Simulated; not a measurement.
# P8Pa6, a composed functional: a self-consistent calculation at fixed positions

Program: an electronic-structure code (development build), plane waves with its own PAW datasets. The cell matches entry 1539336 of the Crystallography Open Database, at 1.021 times its volume per atom.

## Input

Lengths are in Å, energies in eV and positions fractional. Keys for the starting density, mixing and convergence are left out.

```yaml
crystal:
  lattice:
    - [-4.14948, 4.14948, 4.14948]
    - [4.14948, -4.14948, 4.14948]
    - [4.14948, 4.14948, -4.14948]
  atoms:
    - { symbol: P, position: [0.166, 0.166, 0.166] }
    - { symbol: P, position: [0.834, 0.5, 0.0] }
    - { symbol: P, position: [0.5, 0.0, 0.334] }
    - { symbol: P, position: [0.0, 0.834, 0.5] }
    - { symbol: P, position: [0.334, 0.5, 0.0] }
    - { symbol: P, position: [0.666, 0.666, 0.666] }
    - { symbol: P, position: [0.0, 0.334, 0.5] }
    - { symbol: P, position: [0.5, 0.0, 0.834] }
    - { symbol: Pa, position: [0.25, 0.625, 0.375] }
    - { symbol: Pa, position: [0.375, 0.25, 0.625] }
    - { symbol: Pa, position: [0.75, 0.875, 0.125] }
    - { symbol: Pa, position: [0.125, 0.75, 0.875] }
    - { symbol: Pa, position: [0.625, 0.375, 0.25] }
    - { symbol: Pa, position: [0.875, 0.125, 0.75] }
kpoints:
  mp_grid: { grid: [3, 3, 3], shift: [0.0, 0.0, 0.0] }
magnetization:
  spin_polarized: false
scf:
  occupations: { method: fermi_dirac }
  lower_state_search: "off"
hamiltonian:
  pseudopotentials: { kind: paw }
  xc: { exchange: r2scan, correlation: pbe }
basis:
  ecutwfc: 500
```

## Result

- Free energy: -88025.6785 eV per cell, -6287.5485 eV per atom (its zero depends on the PAW datasets)
- Energy extrapolated to zero smearing: -88025.3712 eV per cell
- Valence electrons: 118
- k-points at the start of the run: 4
- Spin: not polarised

Electrons near each atom are the smooth valence density's integral over a sphere (radii in Å: P 1.39, Pa 1.40). The spheres may overlap, only waves up to 11 Å⁻¹ are summed, and the values aren't ionic charges.

| Atom | Electrons |
|---|---|
| P 1 | 4.82 |
| P 2 | 4.82 |
| P 3 | 4.82 |
| P 4 | 4.82 |
| P 5 | 4.82 |
| P 6 | 4.82 |
| P 7 | 4.82 |
| P 8 | 4.82 |
| Pa 9 | 9.67 |
| Pa 10 | 9.67 |
| Pa 11 | 9.67 |
| Pa 12 | 9.67 |
| Pa 13 | 9.67 |
| Pa 14 | 9.67 |

Long-wave Fourier components of the smooth valence density, as the integral over the cell of the density times exp(-iG·r), in electrons:

| h k l | d, Å | Re | Im |
|---|---|---|---|
| 0 1 1 | 3.388 | 4.38 | 11.9 |
| 0 1 -2 | 3.388 | 4.38 | 11.9 |
| 0 2 -1 | 3.388 | -4.38 | 11.9 |
| 1 0 1 | 3.388 | 4.38 | 11.9 |
| 1 0 -2 | 3.388 | -4.38 | -11.9 |
| 1 1 0 | 3.388 | 4.38 | 11.9 |
| 1 1 -2 | 3.388 | -4.38 | -11.9 |
| 1 -2 0 | 3.388 | 4.38 | 11.9 |
| 1 -2 1 | 3.388 | -4.38 | -11.9 |
| 2 0 -1 | 3.388 | 4.38 | -11.9 |
| 2 -1 0 | 3.388 | -4.38 | 11.9 |
| 2 -1 -1 | 3.388 | -4.38 | 11.9 |
| 0 0 2 | 2.934 | -5.23 | 0.00 |
| 0 2 0 | 2.934 | -5.23 | 0.00 |

This state isn't known to be the ground state.
